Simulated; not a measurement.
# Pt4Gd2Sn2, r2SCAN +U: a self-consistent calculation at fixed positions

Program: an electronic-structure code (development build), plane waves with its own PAW datasets. The cell matches entry 1523646 of the Crystallography Open Database, at 0.988 times its volume per atom.

## Input

Lengths are in Å, energies in eV and positions fractional. Keys for the starting density, mixing and convergence are left out.

```yaml
crystal:
  lattice:
    - [4.51303213, 0.0, 0.0]
    - [-2.25651607, 3.90839937, 0.0]
    - [0.0, 0.0, 9.02905237]
  atoms:
    - { symbol: Pt, position: [0.3333, 0.6667, 0.586] }
    - { symbol: Pt, position: [0.6666, 0.3333, 0.086] }
    - { symbol: Pt, position: [0.3333, 0.6667, 0.914] }
    - { symbol: Pt, position: [0.6667, 0.3334, 0.414] }
    - { symbol: Gd, position: [0.3333, 0.6667, 0.25], spin: -2.51 }
    - { symbol: Gd, position: [0.6666, 0.3333, 0.75], spin: -2.51 }
    - { symbol: Sn, position: [0.0, 0.0, 0.0] }
    - { symbol: Sn, position: [0.0, 0.0, 0.5] }
kpoints:
  mp_grid: { grid: [5, 5, 2], shift: [0.0, 0.0, 0.0] }
magnetization:
  spin_polarized: true
scf:
  occupations: { method: fermi_dirac }
  lower_state_search: "off"
hamiltonian:
  pseudopotentials: { kind: paw }
  xc: r2scan
  hubbard: { projectors: atomic, sites: [{ species: Gd, l: f, u_eff: 2.35 }] }
basis:
  ecutwfc: 500
```

## Result

- Free energy: -80924.9858 eV per cell, -10115.6232 eV per atom (its zero depends on the PAW datasets)
- Valence electrons: 136
- Spin: collinear
- Total spin moment of the cell: about -14.3 μB

Electrons near each atom are the smooth valence density's integral over a sphere (radii in Å: Pt 1.40, Gd 1.40, Sn 1.40). The spheres may overlap, only waves up to 11 Å⁻¹ are summed, and the values aren't ionic charges. The spin moments are the program's own, from other spheres that don't overlap.

| Atom | Electrons | Spin moment, μB |
|---|---|---|
| Pt 1 | 17.14 | 0.05 |
| Pt 2 | 17.14 | 0.05 |
| Pt 3 | 17.14 | 0.05 |
| Pt 4 | 17.14 | 0.05 |
| Gd 5 | 15.73 | -7.09 |
| Gd 6 | 15.73 | -7.09 |
| Sn 7 | 12.46 | 0.01 |
| Sn 8 | 12.46 | 0.01 |

Long-wave Fourier components of the smooth valence density, as its integral over the cell times exp(-iG·r), in electrons:

| h k l | d, Å | Re | Im |
|---|---|---|---|
| 0 0 2 | 4.514 | 21.0 | 0.00 |
| 1 -1 0 | 3.908 | -19.5 | -0.01 |
| 1 0 0 | 3.908 | -19.5 | -0.01 |
| 0 1 0 | 3.908 | -19.5 | 0.00 |
| 1 -1 1 | 3.587 | -1.86 | 0.00 |
| 1 -1 -1 | 3.587 | 1.86 | 0.00 |
| 1 0 1 | 3.587 | 1.86 | -0.01 |
| 1 0 -1 | 3.587 | -1.87 | 0.00 |
| 0 1 1 | 3.587 | -1.85 | 0.00 |
| 0 1 -1 | 3.587 | 1.87 | -0.01 |
| 1 -1 2 | 2.955 | 16.2 | 0.00 |
| 1 -1 -2 | 2.955 | 16.2 | 0.00 |
| 1 0 2 | 2.955 | 16.2 | 0.01 |
| 1 0 -2 | 2.955 | 16.2 | 0.00 |

This state isn't known to be the ground state.
